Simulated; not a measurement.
# In2Nd2Co2, a composed functional: a self-consistent calculation at fixed positions

Program: an electronic-structure code (development build), plane waves with its own PAW datasets. The cell is a known structure type with other elements put in, at an estimated volume. It was generated, and needn't be a real material.

## Input

Lengths are in Å, energies in eV and positions fractional. Keys for the starting density, mixing and convergence are left out.

```yaml
crystal:
  lattice:
    - [4.261554, 0.0, 0.0]
    - [0.0, 4.261554, 0.0]
    - [0.0, 0.0, 6.984214]
  atoms:
    - { symbol: In, position: [0.0, 0.5, 0.81] }
    - { symbol: In, position: [0.5, 0.0, 0.19] }
    - { symbol: Nd, position: [0.0, 0.5, 0.31] }
    - { symbol: Nd, position: [0.5, 0.0, 0.69] }
    - { symbol: Co, position: [0.0, 0.0, 0.0] }
    - { symbol: Co, position: [0.5, 0.5, 0.0] }
kpoints:
  mp_grid: { grid: [3, 3, 2], shift: [0, 0, 0] }
magnetization:
  spin_polarized: false
scf:
  occupations: { method: fermi_dirac }
hamiltonian:
  pseudopotentials: { kind: paw }
  xc: { preset: r2scan0, exx: 0.148 }
basis:
  ecutwfc: 500
```

## Result

The hybrid ran on the mesh above. Its free energy and density were then corrected to a 4×4×3 mesh, by adding the change that an r2SCAN run showed between the two meshes.

- Free energy: -36163.2878 eV per cell, -6027.2146 eV per atom (its zero depends on the PAW datasets)
- Valence electrons: 88
- Spin: not polarised

Electrons near each atom are the smooth valence density's integral over a sphere (radii in Å: In 1.40, Nd 1.40, Co 1.39). The spheres may overlap, only waves up to 11 Å⁻¹ are summed, and the values aren't ionic charges.

| Atom | Electrons |
|---|---|
| In 1 | 11.90 |
| In 2 | 11.90 |
| Nd 3 | 11.53 |
| Nd 4 | 11.53 |
| Co 5 | 16.85 |
| Co 6 | 16.85 |

Long-wave Fourier components of the smooth valence density, as its integral over the cell times exp(-iG·r), in electrons:

| h k l | d, Å | Re | Im |
|---|---|---|---|
| 0 0 1 | 6.984 | 31.9 | 0.00 |
| 0 1 1 | 3.638 | -0.01 | -1.44 |
| 0 1 -1 | 3.638 | 0.01 | 1.44 |
| 1 0 1 | 3.638 | 0.00 | 1.45 |
| 1 0 -1 | 3.638 | 0.00 | -1.45 |
| 0 0 2 | 3.492 | 3.14 | 0.00 |
| 1 1 0 | 3.013 | -2.90 | 0.02 |
| 1 -1 0 | 3.013 | -2.90 | -0.02 |
| 1 1 1 | 2.767 | 23.4 | -0.02 |
| 1 1 -1 | 2.767 | 23.4 | -0.02 |
| 1 -1 1 | 2.767 | 23.4 | 0.02 |
| 1 -1 -1 | 2.767 | 23.4 | 0.02 |
| 0 1 2 | 2.701 | 0.02 | -17.0 |
| 0 1 -2 | 2.701 | -0.02 | 17.0 |

A later search on this cell and these settings reached a state 17 meV per atom lower, so the state above isn't the ground state.
